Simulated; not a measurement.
# S6Be2Cl2As4, a composed functional: a self-consistent calculation at fixed positions

Program: an electronic-structure code (development build), plane waves with its own PAW datasets. The cell is a known structure type with other elements put in, at an estimated volume, with no exact symmetry. It was generated, and needn't be a real material.

## Input

Lengths are in Å, energies in eV and positions fractional. Keys for the starting density, mixing and convergence are left out.

```yaml
crystal:
  lattice:
    - [7.41884505, 0.02636642, -0.05008838]
    - [0.01357876, 3.79973842, 0.03905151]
    - [-2.42707174, 0.09457912, 10.21729817]
  atoms:
    - { symbol: S, position: [0.045076, 0.272657, 0.155766] }
    - { symbol: S, position: [0.967498, 0.764424, 0.871417] }
    - { symbol: Be, position: [0.047973, 0.276914, 0.414255] }
    - { symbol: Be, position: [0.918394, 0.763796, 0.603621] }
    - { symbol: S, position: [0.695719, 0.285649, 0.579313] }
    - { symbol: S, position: [0.334908, 0.768042, 0.416105] }
    - { symbol: S, position: [0.196426, 0.276372, 0.668611] }
    - { symbol: S, position: [0.789881, 0.720899, 0.331725] }
    - { symbol: Cl, position: [0.576872, 0.254591, 0.897917] }
    - { symbol: Cl, position: [0.402459, 0.732532, 0.095355] }
    - { symbol: As, position: [0.539005, 0.219217, 0.345595] }
    - { symbol: As, position: [0.456447, 0.796852, 0.656248] }
    - { symbol: As, position: [0.19995, 0.251755, 0.926244] }
    - { symbol: As, position: [0.81036, 0.748476, 0.082995] }
kpoints:
  mp_grid: { grid: [3, 5, 2], shift: [0.0, 0.5, 0.5] }
magnetization:
  spin_polarized: false
scf:
  occupations: { method: methfessel_paxton, width: 0.0237 }
  lower_state_search: "off"
hamiltonian:
  pseudopotentials: { kind: paw }
  xc:
    exchange: { pbe: { weight: 1.0, kappa: 1.187, mu: 0.1408 } }
    correlation: pbesol
basis:
  ecutwfc: 420
```

## Result

- Free energy: -26947.4816 eV per cell, -1924.8201 eV per atom (its zero depends on the PAW datasets)
- Energy extrapolated to zero smearing: -26947.4816 eV per cell
- Valence electrons: 114
- k-points at the start of the run: 15
- Spin: not polarised

Electrons near each atom are the smooth valence density's integral over a sphere (radii in Å: S 1.32, Be 1.31, Cl 1.28, As 1.40). The spheres may overlap, only waves up to 11 Å⁻¹ are summed, and the values aren't ionic charges.

| Atom | Electrons |
|---|---|
| S 1 | 5.11 |
| S 2 | 5.15 |
| Be 3 | 1.13 |
| Be 4 | 1.21 |
| S 5 | 5.18 |
| S 6 | 5.18 |
| S 7 | 5.11 |
| S 8 | 5.16 |
| Cl 9 | 6.13 |
| Cl 10 | 6.14 |
| As 11 | 13.68 |
| As 12 | 13.58 |
| As 13 | 13.59 |
| As 14 | 13.57 |

Long-wave Fourier components of the smooth valence density, as its integral over the cell times exp(-iG·r), in electrons:

| h k l | d, Å | Re | Im |
|---|---|---|---|
| 0 0 1 | 10.199 | 8.88 | -0.97 |
| 1 0 0 | 7.206 | -16.4 | -0.91 |
| 1 0 -1 | 6.682 | 5.04 | -1.24 |
| 1 0 1 | 5.319 | 34.1 | -2.27 |
| 0 0 2 | 5.099 | 7.08 | -0.17 |
| 1 0 -2 | 4.726 | -0.13 | 1.38 |
| 0 1 0 | 3.799 | 2.70 | -0.21 |
| 1 0 2 | 3.762 | 12.4 | -2.64 |
| 2 0 -1 | 3.683 | -17.9 | 0.21 |
| 2 0 0 | 3.603 | 3.25 | 2.21 |
| 0 1 1 | 3.584 | -1.90 | 1.84 |
| 0 1 -1 | 3.537 | -3.54 | -0.80 |
| 1 0 -3 | 3.403 | -30.8 | -3.29 |
| 0 0 3 | 3.400 | 21.4 | 0.70 |

This state isn't known to be the ground state.
